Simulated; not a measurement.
# Ag3Ca3As3, r2SCAN: a self-consistent calculation at fixed positions

Program: an electronic-structure code (development build), plane waves with its own PAW datasets. The cell matches entry 7209305 of the Crystallography Open Database, at 1.014 times its volume per atom.

## Input

Lengths are in Å, energies in eV and positions fractional. Keys for the starting density, mixing and convergence are left out.

```yaml
crystal:
  lattice:
    - [7.237412, 0.0, 0.0]
    - [-3.618706, 6.267786, 0.0]
    - [0.0, 0.0, 4.289804]
  atoms:
    - { symbol: Ag, position: [0.2492, 0.0, 0.0] }
    - { symbol: Ag, position: [0.7508, 0.7508, 0.0] }
    - { symbol: Ag, position: [0.0, 0.2492, 0.0] }
    - { symbol: Ca, position: [0.5854, 0.0, 0.5] }
    - { symbol: Ca, position: [0.4146, 0.4146, 0.5] }
    - { symbol: Ca, position: [0.0, 0.5854, 0.5] }
    - { symbol: As, position: [0.3333, 0.6667, 0.0] }
    - { symbol: As, position: [0.6667, 0.3333, 0.0] }
    - { symbol: As, position: [0.0, 0.0, 0.5] }
kpoints:
  mp_grid: { grid: [3, 3, 4], shift: [0.0, 0.0, 0.5] }
magnetization:
  spin_polarized: false
scf:
  occupations: { method: gaussian, width: 0.014 }
  lower_state_search: "off"
hamiltonian:
  pseudopotentials: { kind: paw }
  xc: r2scan
basis:
  ecutwfc: 500
```

## Result

- Free energy: -42878.7550 eV per cell, -4764.3061 eV per atom (its zero depends on the PAW datasets)
- Energy extrapolated to zero smearing: -42878.7550 eV per cell
- Valence electrons: 132
- k-points at the start of the run: 8
- Spin: not polarised

Electrons near each atom are the smooth valence density's integral over a sphere (radii in Å: Ag 1.40, Ca 1.40, As 1.40). The spheres may overlap, only waves up to 11 Å⁻¹ are summed, and the values aren't ionic charges.

| Atom | Electrons |
|---|---|
| Ag 1 | 18.07 |
| Ag 2 | 18.07 |
| Ag 3 | 18.07 |
| Ca 4 | 8.44 |
| Ca 5 | 8.44 |
| Ca 6 | 8.44 |
| As 7 | 14.18 |
| As 8 | 14.18 |
| As 9 | 14.14 |

Long-wave Fourier components of the smooth valence density, as its integral over the cell times exp(-iG·r), in electrons:

| h k l | d, Å | Re | Im |
|---|---|---|---|
| 0 1 0 | 6.268 | 11.3 | 0.00 |
| 1 0 0 | 6.268 | 11.3 | 0.00 |
| 1 -1 0 | 6.268 | 11.2 | 0.00 |
| 0 0 1 | 4.290 | 37.0 | 0.00 |
| 1 1 0 | 3.619 | 11.9 | -16.1 |
| 1 -2 0 | 3.619 | 11.9 | -16.1 |
| 2 -1 0 | 3.619 | 11.9 | 16.1 |
| 0 1 1 | 3.540 | -3.63 | 0.00 |
| 0 1 -1 | 3.540 | -3.63 | 0.00 |
| 1 0 1 | 3.540 | -3.63 | 0.00 |
| 1 0 -1 | 3.540 | -3.63 | 0.00 |
| 1 -1 1 | 3.540 | -3.64 | 0.00 |
| 1 -1 -1 | 3.540 | -3.64 | 0.00 |
| 0 2 0 | 3.134 | -1.85 | 0.00 |

This state isn't known to be the ground state.
